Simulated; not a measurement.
# Yb4B4Au4, PBE: a self-consistent calculation at fixed positions

Program: an electronic-structure code (development build), plane waves with its own PAW datasets. The cell is a known structure type with other elements put in, then strained and with its atoms displaced. It was generated, and needn't be a real material.

## Input

Lengths are in Å, energies in eV and positions fractional. Keys for the starting density, mixing and convergence are left out.

```yaml
crystal:
  lattice:
    - [6.635495, 0.025036, -0.106119]
    - [0.014815, 3.770976, -0.012933]
    - [-0.127029, -0.026162, 7.834195]
  atoms:
    - { symbol: Yb, position: [0.032938, 0.255276, 0.679993] }
    - { symbol: Yb, position: [0.459942, 0.739545, 0.17952] }
    - { symbol: Yb, position: [0.545659, 0.240236, 0.814714] }
    - { symbol: Yb, position: [0.947804, 0.75081, 0.321011] }
    - { symbol: B, position: [0.150356, 0.250812, 0.059915] }
    - { symbol: B, position: [0.368935, 0.772282, 0.55775] }
    - { symbol: B, position: [0.639948, 0.245068, 0.44482] }
    - { symbol: B, position: [0.857765, 0.741297, 0.94059] }
    - { symbol: Au, position: [0.239233, 0.249411, 0.373524] }
    - { symbol: Au, position: [0.249184, 0.757085, 0.872123] }
    - { symbol: Au, position: [0.754628, 0.246505, 0.132502] }
    - { symbol: Au, position: [0.751053, 0.744786, 0.631554] }
kpoints:
  mp_grid: { grid: [3, 5, 3], shift: [0.5, 0.0, 0.0] }
magnetization:
  spin_polarized: false
scf:
  occupations: { method: fermi_dirac }
  lower_state_search: "off"
hamiltonian:
  pseudopotentials: { kind: paw }
  xc: pbe
basis:
  ecutwfc: 420
```

## Result

- Free energy: -108397.1392 eV per cell, -9033.0949 eV per atom (its zero depends on the PAW datasets)
- Energy extrapolated to zero smearing: -108396.9082 eV per cell
- Valence electrons: 184
- k-points at the start of the run: 23
- Spin: not polarised

Electrons near each atom are the smooth valence density's integral over a sphere (radii in Å: Yb 1.40, B 1.15, Au 1.40). The spheres may overlap, only waves up to 11 Å⁻¹ are summed, and the values aren't ionic charges.

| Atom | Electrons |
|---|---|
| Yb 1 | 22.33 |
| Yb 2 | 22.26 |
| Yb 3 | 22.29 |
| Yb 4 | 22.35 |
| B 5 | 2.33 |
| B 6 | 2.32 |
| B 7 | 2.34 |
| B 8 | 2.34 |
| Au 9 | 18.09 |
| Au 10 | 18.10 |
| Au 11 | 18.13 |
| Au 12 | 18.18 |

Long-wave Fourier components of the smooth valence density, as its integral over the cell times exp(-iG·r), in electrons:

| h k l | d, Å | Re | Im |
|---|---|---|---|
| 0 0 1 | 7.831 | -0.98 | 0.47 |
| 1 0 0 | 6.633 | 1.54 | 3.33 |
| 1 0 -1 | 5.144 | -28.4 | -0.63 |
| 1 0 1 | 4.983 | -28.4 | -1.57 |
| 0 0 2 | 3.916 | -46.3 | -0.69 |
| 0 1 0 | 3.771 | 0.12 | -0.05 |
| 1 0 -2 | 3.420 | -33.5 | -4.70 |
| 0 1 -1 | 3.406 | -23.3 | -0.23 |
| 0 1 1 | 3.389 | 24.6 | 2.42 |
| 1 0 2 | 3.325 | 34.2 | -2.19 |
| 2 0 0 | 3.316 | 7.62 | 1.71 |
| 1 1 0 | 3.289 | -0.68 | -1.96 |
| 1 -1 0 | 3.268 | -0.56 | 1.56 |
| 2 0 -1 | 3.090 | -28.9 | -1.79 |

This state isn't known to be the ground state.
